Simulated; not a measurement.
# S4Cs2Pd3, r2SCAN: a self-consistent calculation at fixed positions

Program: an electronic-structure code (development build), plane waves with its own PAW datasets. The cell is strained, with displaced atoms. It was generated, and needn't be a real material.

## Input

Lengths are in Å, energies in eV and positions fractional. Keys for the starting density, mixing and convergence are left out.

```yaml
crystal:
  lattice:
    - [3.274831, -0.146265, 5.45968]
    - [3.404849, -7.282546, 0.11713]
    - [3.226306, 0.008162, -5.429463]
  atoms:
    - { symbol: S, position: [0.600578, 0.229139, 0.257358] }
    - { symbol: S, position: [0.247303, 0.193152, 0.611657] }
    - { symbol: S, position: [0.454584, 0.792088, 0.783794] }
    - { symbol: S, position: [0.726034, 0.775422, 0.402378] }
    - { symbol: Cs, position: [0.117121, 0.735929, 0.117179] }
    - { symbol: Cs, position: [0.81626, 0.332277, 0.84414] }
    - { symbol: Pd, position: [0.509104, 0.994416, 0.495589] }
    - { symbol: Pd, position: [0.005999, 0.011375, 0.473853] }
    - { symbol: Pd, position: [0.48453, 0.019471, 0.998722] }
kpoints:
  mp_grid: { grid: [4, 3, 4], shift: [0.5, 0.5, 0.5] }
magnetization:
  spin_polarized: false
scf:
  occupations: { method: fermi_dirac, width: 0.0124 }
  lower_state_search: "off"
hamiltonian:
  pseudopotentials: { kind: paw }
  xc: r2scan
basis:
  ecutwfc: 500
```

## Result

- Free energy: -35958.8180 eV per cell, -3995.4242 eV per atom (its zero depends on the PAW datasets)
- Energy extrapolated to zero smearing: -35958.8180 eV per cell
- Valence electrons: 96
- k-points at the start of the run: 24
- Spin: not polarised

Electrons near each atom are the smooth valence density's integral over a sphere (radii in Å: S 1.32, Cs 1.40, Pd 1.40). The spheres may overlap, only waves up to 11 Å⁻¹ are summed, and the values aren't ionic charges.

| Atom | Electrons |
|---|---|
| S 1 | 5.36 |
| S 2 | 5.63 |
| S 3 | 5.32 |
| S 4 | 5.38 |
| Cs 5 | 6.69 |
| Cs 6 | 6.68 |
| Pd 7 | 17.38 |
| Pd 8 | 17.40 |
| Pd 9 | 17.64 |

Long-wave Fourier components of the smooth valence density, as the integral over the cell of the density times exp(-iG·r), in electrons:

| h k l | d, Å | Re | Im |
|---|---|---|---|
| 0 1 0 | 7.207 | 50.0 | -1.55 |
| 1 0 -1 | 5.443 | -13.2 | 0.95 |
| 1 1 0 | 5.311 | -15.0 | -3.21 |
| 0 1 1 | 5.225 | -14.3 | -2.86 |
| 0 0 1 | 5.148 | -14.0 | -1.71 |
| 1 0 0 | 5.131 | -17.2 | 1.69 |
| 1 1 -1 | 4.403 | -18.3 | 6.07 |
| 1 -1 -1 | 4.286 | -19.1 | -4.06 |
| 1 2 0 | 3.741 | -17.5 | -1.88 |
| 0 2 1 | 3.675 | -17.6 | -0.38 |
| 0 2 0 | 3.603 | 20.7 | -1.70 |
| 0 1 -1 | 3.596 | -18.4 | 3.34 |
| 1 -1 0 | 3.558 | -17.2 | -4.01 |
| 1 1 1 | 3.248 | 5.09 | -1.01 |

This state isn't known to be the ground state.
